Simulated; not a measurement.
# Na2As4In2Rb4, r2SCAN: a self-consistent calculation at fixed positions

Program: an electronic-structure code (development build), plane waves with its own PAW datasets. The cell is a known structure type with other elements put in, at an estimated volume, with no exact symmetry. It was generated, and needn't be a real material.

## Input

Lengths are in Å, energies in eV and positions fractional. Keys for the starting density, mixing and convergence are left out.

```yaml
crystal:
  lattice:
    - [-0.08377121, -0.01931691, 7.08595716]
    - [7.07187437, 0.00679989, -0.08362306]
    - [3.58549993, 8.02578733, -3.60655918]
  atoms:
    - { symbol: Na, position: [0.257344, 0.96657, 0.018181] }
    - { symbol: Na, position: [0.750968, 0.002311, 0.991261] }
    - { symbol: As, position: [0.599277, 0.629751, 0.191875] }
    - { symbol: As, position: [0.388474, 0.382556, 0.789505] }
    - { symbol: As, position: [0.897328, 0.831006, 0.790974] }
    - { symbol: As, position: [0.085588, 0.18537, 0.196082] }
    - { symbol: In, position: [0.765364, 0.512154, 0.000398] }
    - { symbol: In, position: [0.269506, 0.510344, 0.004894] }
    - { symbol: Rb, position: [0.829204, 0.416138, 0.646154] }
    - { symbol: Rb, position: [0.175154, 0.582954, 0.360549] }
    - { symbol: Rb, position: [0.685409, 0.063222, 0.353818] }
    - { symbol: Rb, position: [0.341644, 0.925796, 0.655708] }
kpoints:
  mp_grid: { grid: [3, 3, 3], shift: [0.5, 0.5, 0.5] }
magnetization:
  spin_polarized: false
scf:
  occupations: { method: methfessel_paxton, width: 0.1168 }
  lower_state_search: "off"
hamiltonian:
  pseudopotentials: { kind: paw }
  xc: r2scan
basis:
  ecutwfc: 500
```

## Result

- Free energy: -46778.3988 eV per cell, -3898.1999 eV per atom (its zero depends on the PAW datasets)
- Energy extrapolated to zero smearing: -46778.3988 eV per cell
- Valence electrons: 140
- k-points at the start of the run: 14
- Spin: not polarised

Electrons near each atom are the smooth valence density's integral over a sphere (radii in Å: Na 1.40, As 1.40, In 1.40, Rb 1.40). The spheres may overlap, only waves up to 11 Å⁻¹ are summed, and the values aren't ionic charges.

| Atom | Electrons |
|---|---|
| Na 1 | 8.26 |
| Na 2 | 8.27 |
| As 3 | 14.02 |
| As 4 | 13.92 |
| As 5 | 13.97 |
| As 6 | 13.96 |
| In 7 | 11.33 |
| In 8 | 11.33 |
| Rb 9 | 7.46 |
| Rb 10 | 7.46 |
| Rb 11 | 7.46 |
| Rb 12 | 7.47 |

Long-wave Fourier components of the smooth valence density, as its integral over the cell times exp(-iG·r), in electrons:

| h k l | d, Å | Re | Im |
|---|---|---|---|
| 0 0 1 | 8.013 | 38.7 | 0.50 |
| 1 0 -1 | 6.492 | -0.83 | 1.16 |
| 0 1 1 | 6.473 | -12.9 | 3.20 |
| 1 0 0 | 6.467 | 0.46 | 0.90 |
| 0 1 0 | 6.464 | -13.2 | 3.68 |
| 1 -1 -1 | 5.065 | -0.33 | -0.16 |
| 1 1 0 | 4.946 | 1.28 | 0.09 |
| 1 -1 -2 | 4.291 | -27.8 | -0.17 |
| 1 0 -2 | 4.276 | 0.69 | -0.89 |
| 1 -1 0 | 4.271 | 24.8 | 5.63 |
| 0 1 2 | 4.266 | -3.22 | 3.95 |
| 0 1 -1 | 4.258 | -2.18 | 2.66 |
| 1 0 1 | 4.254 | -0.58 | -0.60 |
| 1 1 -1 | 4.214 | 30.3 | -1.87 |

This state isn't known to be the ground state.
